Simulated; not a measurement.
# Rh4Si4, PBE: a self-consistent calculation at fixed positions

Program: an electronic-structure code (development build), plane waves with its own PAW datasets. The cell is a known structure type with other elements put in, then strained and with its atoms displaced. It was generated, and needn't be a real material.

## Input

Lengths are in Å, energies in eV and positions fractional. Keys for the starting density, mixing and convergence are left out.

```yaml
crystal:
  lattice:
    - [6.107894, 0.004439, 0.142551]
    - [0.003905, 5.391624, -0.101381]
    - [0.071495, -0.057805, 3.161618]
  atoms:
    - { symbol: Rh, position: [0.212755, 0.949585, 0.2436] }
    - { symbol: Rh, position: [0.730103, 0.005213, 0.817098] }
    - { symbol: Rh, position: [0.731774, 0.498998, 0.750246] }
    - { symbol: Rh, position: [0.288716, 0.461892, 0.331054] }
    - { symbol: Si, position: [0.506584, 0.205633, 0.252979] }
    - { symbol: Si, position: [0.425849, 0.826728, 0.765561] }
    - { symbol: Si, position: [0.06595, 0.316005, 0.777477] }
    - { symbol: Si, position: [0.904991, 0.710125, 0.260671] }
kpoints:
  mp_grid: { grid: [3, 4, 6], shift: [0.5, 0.0, 0.0] }
magnetization:
  spin_polarized: false
scf:
  occupations: { method: fermi_dirac }
  lower_state_search: "off"
hamiltonian:
  pseudopotentials: { kind: paw }
  xc: pbe
basis:
  ecutwfc: 420
```

## Result

- Free energy: -28155.8730 eV per cell, -3519.4841 eV per atom (its zero depends on the PAW datasets)
- Energy extrapolated to zero smearing: -28155.8364 eV per cell
- Valence electrons: 84
- k-points at the start of the run: 38
- Spin: not polarised

Electrons near each atom are the smooth valence density's integral over a sphere (radii in Å: Rh 1.40, Si 1.40). The spheres may overlap, only waves up to 11 Å⁻¹ are summed, and the values aren't ionic charges.

| Atom | Electrons |
|---|---|
| Rh 1 | 17.11 |
| Rh 2 | 16.97 |
| Rh 3 | 16.90 |
| Rh 4 | 17.18 |
| Si 5 | 5.22 |
| Si 6 | 4.89 |
| Si 7 | 4.22 |
| Si 8 | 4.27 |

Long-wave Fourier components of the smooth valence density, as its integral over the cell times exp(-iG·r), in electrons:

| h k l | d, Å | Re | Im |
|---|---|---|---|
| 1 0 0 | 6.103 | -4.21 | -0.09 |
| 0 1 0 | 5.389 | -0.08 | 0.47 |
| 1 1 0 | 4.045 | 3.66 | 1.88 |
| 1 -1 0 | 4.034 | 2.68 | -2.17 |
| 0 0 1 | 3.157 | -0.16 | 0.39 |
| 2 0 0 | 3.051 | -37.6 | -3.85 |
| 1 0 1 | 2.858 | -36.1 | 6.19 |
| 0 1 -1 | 2.769 | 7.94 | 2.98 |
| 1 0 -1 | 2.753 | 36.4 | 10.5 |
| 0 2 0 | 2.694 | 33.7 | 10.4 |
| 0 1 1 | 2.681 | 10.2 | -0.72 |
| 2 1 0 | 2.659 | 1.09 | -9.25 |
| 2 -1 0 | 2.652 | -0.46 | -7.66 |
| 1 -1 1 | 2.560 | -6.16 | -4.41 |

This state isn't known to be the ground state.
